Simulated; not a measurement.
# O2MoH4Cl2, a composed functional: a self-consistent calculation at fixed positions

Program: an electronic-structure code (development build), plane waves with its own PAW datasets. The cell is a known structure type with other elements put in, at an estimated volume. It was generated, and needn't be a real material.

## Input

Lengths are in Å, energies in eV and positions fractional. Keys for the starting density, mixing and convergence are left out.

```yaml
crystal:
  lattice:
    - [3.63986, 4.217217, 0.0]
    - [3.63986, -4.217217, 0.0]
    - [0.515565, 0.0, -3.577796]
  atoms:
    - { symbol: O, position: [0.2419, 0.7581, 0.0] }
    - { symbol: O, position: [0.7581, 0.2419, 0.0] }
    - { symbol: Mo, position: [0.0, 0.0, 0.0] }
    - { symbol: H, position: [0.3866, 0.7704, 0.8558] }
    - { symbol: H, position: [0.2296, 0.6134, 0.1442] }
    - { symbol: H, position: [0.6134, 0.2296, 0.1442] }
    - { symbol: H, position: [0.7704, 0.3866, 0.8558] }
    - { symbol: Cl, position: [0.2381, 0.2381, 0.4396] }
    - { symbol: Cl, position: [0.7619, 0.7619, 0.5604] }
kpoints:
  mp_grid: { grid: [4, 4, 5], shift: [0.0, 0.0, 0.0] }
magnetization:
  spin_polarized: false
scf:
  occupations: { method: fermi_dirac }
  lower_state_search: "off"
hamiltonian:
  pseudopotentials: { kind: paw }
  xc: { exchange: slater, correlation: lda }
basis:
  ecutwfc: 420
```

## Result

- Free energy: -8104.8174 eV per cell, -900.5353 eV per atom (its zero depends on the PAW datasets)
- Energy extrapolated to zero smearing: -8104.7193 eV per cell
- Valence electrons: 44
- k-points at the start of the run: 27
- Spin: not polarised

Electrons near each atom are the smooth valence density's integral over a sphere (radii in Å: O 0.95, Mo 1.40, H 0.66, Cl 1.28). The spheres may overlap, only waves up to 11 Å⁻¹ are summed, and the values aren't ionic charges.

| Atom | Electrons |
|---|---|
| O 1 | 6.14 |
| O 2 | 6.14 |
| Mo 3 | 12.81 |
| H 4 | 1.21 |
| H 5 | 1.21 |
| H 6 | 1.21 |
| H 7 | 1.21 |
| Cl 8 | 6.27 |
| Cl 9 | 6.27 |

Long-wave Fourier components of the smooth valence density, as its integral over the cell times exp(-iG·r), in electrons:

| h k l | d, Å | Re | Im |
|---|---|---|---|
| 0 1 0 | 5.478 | 11.9 | 0.00 |
| 1 0 0 | 5.478 | 11.9 | 0.00 |
| 1 -1 0 | 4.217 | 7.60 | 0.00 |
| 1 1 0 | 3.603 | 11.6 | 0.00 |
| 0 0 1 | 3.578 | 12.3 | 0.00 |
| 0 1 1 | 3.156 | 4.68 | 0.00 |
| 1 0 1 | 3.156 | 4.68 | 0.00 |
| 0 1 -1 | 2.857 | 9.59 | 0.00 |
| 1 0 -1 | 2.857 | 9.59 | 0.00 |
| 1 1 1 | 2.742 | 22.4 | 0.00 |
| 0 2 0 | 2.739 | -8.17 | 0.00 |
| 2 0 0 | 2.739 | -8.17 | 0.00 |
| 1 -1 1 | 2.728 | -7.83 | 0.00 |
| 1 -1 -1 | 2.728 | -7.83 | 0.00 |

This state isn't known to be the ground state.
